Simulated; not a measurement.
# Rh3Ta, r2SCAN0: a self-consistent calculation at fixed positions

Program: an electronic-structure code (development build), plane waves with its own PAW datasets. The cell matches entry 1537859 of the Crystallography Open Database, at 0.973 times its volume per atom.

## Input

Lengths are in Å, energies in eV and positions fractional. Keys for the starting density, mixing and convergence are left out.

```yaml
crystal:
  lattice:
    - [3.825528, 0.0, 0.0]
    - [0.0, 3.825528, 0.0]
    - [0.0, 0.0, 3.825528]
  atoms:
    - { symbol: Rh, position: [0.0, 0.5, 0.5], spin: 1.0 }
    - { symbol: Rh, position: [0.5, 0.0, 0.5], spin: 1.0 }
    - { symbol: Rh, position: [0.5, 0.5, 0.0], spin: 1.0 }
    - { symbol: Ta, position: [0.0, 0.0, 0.0] }
kpoints:
  mp_grid: { grid: [3, 3, 3], shift: [0, 0, 0] }
magnetization:
  spin_polarized: true
scf:
  occupations: { method: fermi_dirac }
hamiltonian:
  pseudopotentials: { kind: paw }
  xc: r2scan0
basis:
  ecutwfc: 500
```

## Result

The hybrid ran on the mesh above. Its free energy and density were then corrected to a 5×5×5 mesh, by adding the change that an r2SCAN run showed between the two meshes.

- Free energy: -29184.0317 eV per cell, -7296.0079 eV per atom (its zero depends on the PAW datasets)
- Valence electrons: 64
- Spin: collinear
- Total spin moment of the cell: about 0.3 μB

Electrons near each atom are the smooth valence density's integral over a sphere (radii in Å: Rh 1.40, Ta 1.40). The spheres may overlap, only waves up to 11 Å⁻¹ are summed, and the values aren't ionic charges. The spin moments are the program's own, from other spheres that don't overlap.

| Atom | Electrons | Spin moment, μB |
|---|---|---|
| Rh 1 | 16.66 | 0.10 |
| Rh 2 | 16.66 | 0.10 |
| Rh 3 | 16.66 | 0.20 |
| Ta 4 | 11.27 | -0.05 |

Long-wave Fourier components of the smooth valence density, as its integral over the cell times exp(-iG·r), in electrons:

| h k l | d, Å | Re | Im |
|---|---|---|---|
| 0 0 1 | 3.825 | -4.45 | 0.00 |
| 0 1 0 | 3.825 | -4.45 | 0.00 |
| 1 0 0 | 3.825 | -4.45 | 0.00 |
| 0 1 1 | 2.705 | -4.09 | 0.00 |
| 0 1 -1 | 2.705 | -4.09 | 0.00 |
| 1 0 1 | 2.705 | -4.09 | 0.00 |
| 1 0 -1 | 2.705 | -4.09 | 0.00 |
| 1 1 0 | 2.705 | -4.08 | 0.00 |
| 1 -1 0 | 2.705 | -4.08 | 0.00 |
| 1 1 1 | 2.209 | 27.0 | 0.00 |
| 1 1 -1 | 2.209 | 27.0 | 0.00 |
| 1 -1 1 | 2.209 | 27.0 | 0.00 |
| 1 -1 -1 | 2.209 | 27.0 | 0.00 |
| 0 0 2 | 1.913 | 21.6 | 0.00 |

This state isn't known to be the ground state.
